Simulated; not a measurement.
# Hg6Sc2, a composed functional: a self-consistent calculation at fixed positions

Program: an electronic-structure code (development build), plane waves with its own PAW datasets. The cell is strained, with displaced atoms. It was generated, and needn't be a real material.

## Input

Lengths are in Å, energies in eV and positions fractional. Keys for the starting density, mixing and convergence are left out.

```yaml
crystal:
  lattice:
    - [6.560835, 0.132011, -0.045011]
    - [-3.166092, 5.49687, 0.039279]
    - [-0.033654, 0.014481, 4.821701]
  atoms:
    - { symbol: Hg, position: [0.834744, 0.682007, 0.235483] }
    - { symbol: Hg, position: [0.15616, 0.831916, 0.715891] }
    - { symbol: Hg, position: [0.315163, 0.157318, 0.278231] }
    - { symbol: Hg, position: [0.161005, 0.318424, 0.774509] }
    - { symbol: Hg, position: [0.812359, 0.157466, 0.263382] }
    - { symbol: Hg, position: [0.712925, 0.852887, 0.776686] }
    - { symbol: Sc, position: [0.372272, 0.667202, 0.248558] }
    - { symbol: Sc, position: [0.671351, 0.307617, 0.757923] }
kpoints:
  mp_grid: { grid: [3, 3, 4], shift: [0.5, 0.5, 0.5] }
magnetization:
  spin_polarized: false
scf:
  occupations: { method: gaussian, width: 0.0327 }
  lower_state_search: "off"
hamiltonian:
  pseudopotentials: { kind: paw }
  xc: { exchange: r2scan, correlation: pbesol }
basis:
  ecutwfc: 500
```

## Result

- Free energy: -87341.5684 eV per cell, -10917.6961 eV per atom (its zero depends on the PAW datasets)
- Energy extrapolated to zero smearing: -87341.5667 eV per cell
- Valence electrons: 142
- k-points at the start of the run: 18
- Spin: not polarised

Electrons near each atom are the smooth valence density's integral over a sphere (radii in Å: Hg 1.40, Sc 1.40). The spheres may overlap, only waves up to 11 Å⁻¹ are summed, and the values aren't ionic charges.

| Atom | Electrons |
|---|---|
| Hg 1 | 18.70 |
| Hg 2 | 18.67 |
| Hg 3 | 18.68 |
| Hg 4 | 18.66 |
| Hg 5 | 18.71 |
| Hg 6 | 18.74 |
| Sc 7 | 9.32 |
| Sc 8 | 9.35 |

Long-wave Fourier components of the smooth valence density, as its integral over the cell times exp(-iG·r), in electrons:

| h k l | d, Å | Re | Im |
|---|---|---|---|
| 1 0 0 | 5.751 | 12.7 | 4.30 |
| 0 1 0 | 5.559 | 15.8 | -0.64 |
| 1 -1 0 | 5.550 | 13.9 | -0.15 |
| 0 0 1 | 4.821 | -0.51 | -0.41 |
| 1 0 -1 | 3.711 | -11.2 | -0.99 |
| 1 0 1 | 3.679 | 11.0 | 12.3 |
| 1 -1 -1 | 3.667 | 13.6 | 6.45 |
| 0 1 1 | 3.654 | -12.2 | 2.16 |
| 0 1 -1 | 3.631 | 4.68 | 0.43 |
| 1 -1 1 | 3.613 | -5.73 | 6.12 |
| 1 1 0 | 3.284 | -12.6 | 5.52 |
| 2 -1 0 | 3.278 | -12.6 | -4.63 |
| 1 -2 0 | 3.172 | -13.5 | -5.71 |
| 2 0 0 | 2.876 | -46.8 | 1.39 |

This state isn't known to be the ground state.
